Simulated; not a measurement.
# S4Br4Hg5Cd, a composed functional: a self-consistent calculation at fixed positions

Program: an electronic-structure code (development build), plane waves with its own PAW datasets. The cell is a crystal's, with a point defect. It was generated, and needn't be a real material.

## Input

Lengths are in Å, energies in eV and positions fractional. Keys for the starting density, mixing and convergence are left out.

```yaml
crystal:
  lattice:
    - [-4.663449, 4.605109, 4.64593]
    - [4.704145, -4.597561, 4.679078]
    - [4.74607, 4.680182, -4.638383]
  atoms:
    - { symbol: S, position: [0.500503, 0.503166, 0.549943] }
    - { symbol: S, position: [0.51493, 0.998812, 0.954336] }
    - { symbol: S, position: [0.959371, 0.565017, 0.029384] }
    - { symbol: S, position: [0.025748, 0.999232, 0.516062] }
    - { symbol: Br, position: [0.024547, 0.050974, 0.029237] }
    - { symbol: Br, position: [0.50982, 0.975693, 0.460914] }
    - { symbol: Br, position: [0.444613, 0.473603, 0.924693] }
    - { symbol: Br, position: [0.966111, 0.469174, 0.510606] }
    - { symbol: Hg, position: [0.224439, 0.580069, 0.303009] }
    - { symbol: Hg, position: [0.742546, 0.961406, 0.177365] }
    - { symbol: Cd, position: [0.3116, 0.229024, 0.564507] }
    - { symbol: Hg, position: [0.23709, 0.788576, 0.969881] }
    - { symbol: Hg, position: [0.528618, 0.276217, 0.230199] }
    - { symbol: Hg, position: [0.962909, 0.165502, 0.763661] }
kpoints:
  mp_grid: { grid: [3, 3, 3], shift: [0.5, 0.5, 0.5] }
magnetization:
  spin_polarized: false
scf:
  occupations: { method: fermi_dirac }
  lower_state_search: "off"
hamiltonian:
  pseudopotentials: { kind: paw }
  xc: { exchange: { rpw86: 0.36, rpbe: 0.64 }, correlation: vwn5 }
basis:
  ecutwfc: 420
```

## Result

- Free energy: -93136.7186 eV per cell, -6652.6228 eV per atom (its zero depends on the PAW datasets)
- Energy extrapolated to zero smearing: -93136.7183 eV per cell
- Valence electrons: 172
- k-points at the start of the run: 14
- Spin: not polarised

Electrons near each atom are the smooth valence density's integral over a sphere (radii in Å: S 1.32, Br 1.40, Hg 1.40, Cd 1.40). The spheres may overlap, only waves up to 11 Å⁻¹ are summed, and the values aren't ionic charges.

| Atom | Electrons |
|---|---|
| S 1 | 5.23 |
| S 2 | 5.42 |
| S 3 | 5.15 |
| S 4 | 5.45 |
| Br 5 | 6.13 |
| Br 6 | 6.09 |
| Br 7 | 6.14 |
| Br 8 | 6.06 |
| Hg 9 | 18.48 |
| Hg 10 | 18.56 |
| Cd 11 | 19.03 |
| Hg 12 | 18.52 |
| Hg 13 | 18.43 |
| Hg 14 | 18.53 |

Long-wave Fourier components of the smooth valence density, as its integral over the cell times exp(-iG·r), in electrons:

| h k l | d, Å | Re | Im |
|---|---|---|---|
| 0 0 1 | 6.681 | 5.92 | -19.2 |
| 0 1 0 | 6.666 | 14.4 | -21.6 |
| 1 0 -1 | 6.609 | -3.01 | -14.7 |
| 1 0 0 | 6.584 | -3.50 | -27.3 |
| 0 1 -1 | 6.574 | 1.29 | 19.9 |
| 1 -1 0 | 6.565 | -2.76 | 15.8 |
| 1 -1 -1 | 4.724 | -18.9 | -14.0 |
| 1 1 -1 | 4.662 | -23.3 | -4.33 |
| 1 -1 1 | 4.642 | -21.8 | 21.4 |
| 0 1 1 | 3.873 | 24.8 | 31.9 |
| 1 0 -2 | 3.848 | -18.4 | -30.5 |
| 1 1 0 | 3.837 | 14.8 | 31.1 |
| 1 0 1 | 3.834 | 12.8 | 30.6 |
| 1 -2 0 | 3.825 | 23.4 | 50.6 |

This state isn't known to be the ground state.
